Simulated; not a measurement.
# In2LuSi2, HSE06: a self-consistent calculation at fixed positions

Program: an electronic-structure code (development build), plane waves with its own PAW datasets. The cell is a known structure type with other elements put in, at an estimated volume, with no exact symmetry. It was generated, and needn't be a real material.

## Input

Lengths are in Å, energies in eV and positions fractional. Keys for the starting density, mixing and convergence are left out.

```yaml
crystal:
  lattice:
    - [4.47901135, 0.00811221, -0.03228037]
    - [-2.23247993, 3.89866195, -0.00841973]
    - [-0.05133133, -0.04509569, 7.08138801]
  atoms:
    - { symbol: In, position: [0.249686, 0.599724, 0.599259] }
    - { symbol: In, position: [0.645859, 0.317995, 0.395613] }
    - { symbol: Lu, position: [0.977426, 0.96811, 0.963922] }
    - { symbol: Si, position: [0.303636, 0.741363, 0.303836] }
    - { symbol: Si, position: [0.591831, 0.256714, 0.747342] }
kpoints:
  mp_grid: { grid: [3, 3, 2], shift: [0, 0, 0] }
magnetization:
  spin_polarized: false
scf:
  occupations: { method: gaussian, width: 0.0165 }
hamiltonian:
  pseudopotentials: { kind: paw }
  xc: hse06
basis:
  ecutwfc: 420
```

## Result

The hybrid ran on the mesh above. Its free energy and density were then corrected to a 5×5×3 mesh, by adding the change that a PBE run showed between the two meshes.

- Free energy: -27205.4982 eV per cell, -5441.0996 eV per atom (its zero depends on the PAW datasets)
- Valence electrons: 59
- k-points at the start of the run: 10
- Spin: not polarised

Electrons near each atom are the smooth valence density's integral over a sphere (radii in Å: In 1.40, Lu 1.40, Si 1.40). The spheres may overlap, only waves up to 11 Å⁻¹ are summed, and the values aren't ionic charges.

| Atom | Electrons |
|---|---|
| In 1 | 11.81 |
| In 2 | 11.75 |
| Lu 3 | 22.60 |
| Si 4 | 3.68 |
| Si 5 | 3.37 |

Long-wave Fourier components of the smooth valence density, as its integral over the cell times exp(-iG·r), in electrons:

| h k l | d, Å | Re | Im |
|---|---|---|---|
| 0 0 1 | 7.080 | 2.62 | 5.05 |
| 0 1 0 | 3.902 | 7.61 | 0.93 |
| 1 0 0 | 3.890 | 11.4 | 0.04 |
| 1 -1 0 | 3.879 | 6.87 | -2.79 |
| 0 0 2 | 3.540 | 18.7 | 9.37 |
| 1 0 -1 | 3.437 | 15.7 | -1.92 |
| 0 1 -1 | 3.436 | 31.1 | 2.86 |
| 1 -1 -1 | 3.411 | 31.7 | -5.10 |
| 0 1 1 | 3.400 | 20.3 | 7.33 |
| 1 -1 1 | 3.393 | 18.9 | 3.32 |
| 1 0 1 | 3.383 | 27.9 | 10.9 |
| 1 0 -2 | 2.643 | 25.7 | -1.38 |
| 0 1 -2 | 2.639 | 3.70 | -6.57 |
| 1 -1 -2 | 2.623 | 1.86 | -7.43 |

This state isn't known to be the ground state.
